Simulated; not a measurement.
# Te4C4H2Li2, a composed functional: a self-consistent calculation at fixed positions

Program: an electronic-structure code (development build), plane waves with its own PAW datasets. The cell is a known structure type with other elements put in, at an estimated volume. It was generated, and needn't be a real material.

## Input

Lengths are in Å, energies in eV and positions fractional. Keys for the starting density, mixing and convergence are left out.

```yaml
crystal:
  lattice:
    - [4.272921, 0.0, 0.0]
    - [1.238216, 6.185447, 0.0]
    - [0.564007, 2.118047, 9.308831]
  atoms:
    - { symbol: Te, position: [0.89721, 0.81525, 0.71909] }
    - { symbol: Te, position: [0.10279, 0.18475, 0.28091] }
    - { symbol: Te, position: [0.59625, 0.27147, 0.64509] }
    - { symbol: Te, position: [0.40375, 0.72853, 0.35491] }
    - { symbol: C, position: [0.7996, 0.06094, 0.75257] }
    - { symbol: C, position: [0.2004, 0.93906, 0.24743] }
    - { symbol: C, position: [0.9194, 0.10644, 0.93227] }
    - { symbol: C, position: [0.0806, 0.89356, 0.06773] }
    - { symbol: H, position: [0.860289, 0.321404, 0.94742] }
    - { symbol: H, position: [0.139711, 0.678596, 0.05258] }
    - { symbol: Li, position: [0.4499, 0.6788, 0.6228] }
    - { symbol: Li, position: [0.5501, 0.3212, 0.3772] }
kpoints:
  mp_grid: { grid: [4, 3, 2], shift: [0.0, 0.0, 0.5] }
magnetization:
  spin_polarized: false
scf:
  occupations: { method: fermi_dirac }
  lower_state_search: "off"
hamiltonian:
  pseudopotentials: { kind: paw }
  xc: { exchange: { pbe: 0.58, rpbe: 0.42 }, correlation: pbesol }
basis:
  ecutwfc: 420
```

## Result

- Free energy: -29402.9784 eV per cell, -2450.2482 eV per atom (its zero depends on the PAW datasets)
- Energy extrapolated to zero smearing: -29402.9482 eV per cell
- Valence electrons: 88
- k-points at the start of the run: 12
- Spin: not polarised

Electrons near each atom are the smooth valence density's integral over a sphere (radii in Å: Te 1.40, C 1.06, H 0.66, Li 1.40). The spheres may overlap, only waves up to 11 Å⁻¹ are summed, and the values aren't ionic charges.

| Atom | Electrons |
|---|---|
| Te 1 | 15.02 |
| Te 2 | 15.02 |
| Te 3 | 15.05 |
| Te 4 | 15.05 |
| C 5 | 4.99 |
| C 6 | 4.99 |
| C 7 | 3.47 |
| C 8 | 3.47 |
| H 9 | 0.60 |
| H 10 | 0.60 |
| Li 11 | 3.14 |
| Li 12 | 3.14 |

Long-wave Fourier components of the smooth valence density, as its integral over the cell times exp(-iG·r), in electrons:

| h k l | d, Å | Re | Im |
|---|---|---|---|
| 0 0 1 | 9.309 | -19.3 | 0.00 |
| 0 1 0 | 6.031 | 16.2 | 0.00 |
| 0 1 1 | 5.668 | 4.41 | 0.00 |
| 0 0 2 | 4.654 | -30.1 | 0.00 |
| 0 1 -1 | 4.616 | 6.96 | 0.00 |
| 1 0 0 | 4.189 | 3.13 | 0.00 |
| 0 1 2 | 4.158 | -17.5 | 0.00 |
| 1 0 1 | 3.842 | -13.3 | 0.00 |
| 1 0 -1 | 3.799 | 45.4 | 0.00 |
| 1 1 0 | 3.791 | 22.5 | 0.00 |
| 1 1 1 | 3.715 | -40.2 | 0.00 |
| 0 1 -2 | 3.343 | -3.53 | 0.00 |
| 1 1 -1 | 3.337 | 28.4 | 0.00 |
| 1 1 2 | 3.188 | 21.1 | 0.00 |

This state isn't known to be the ground state.
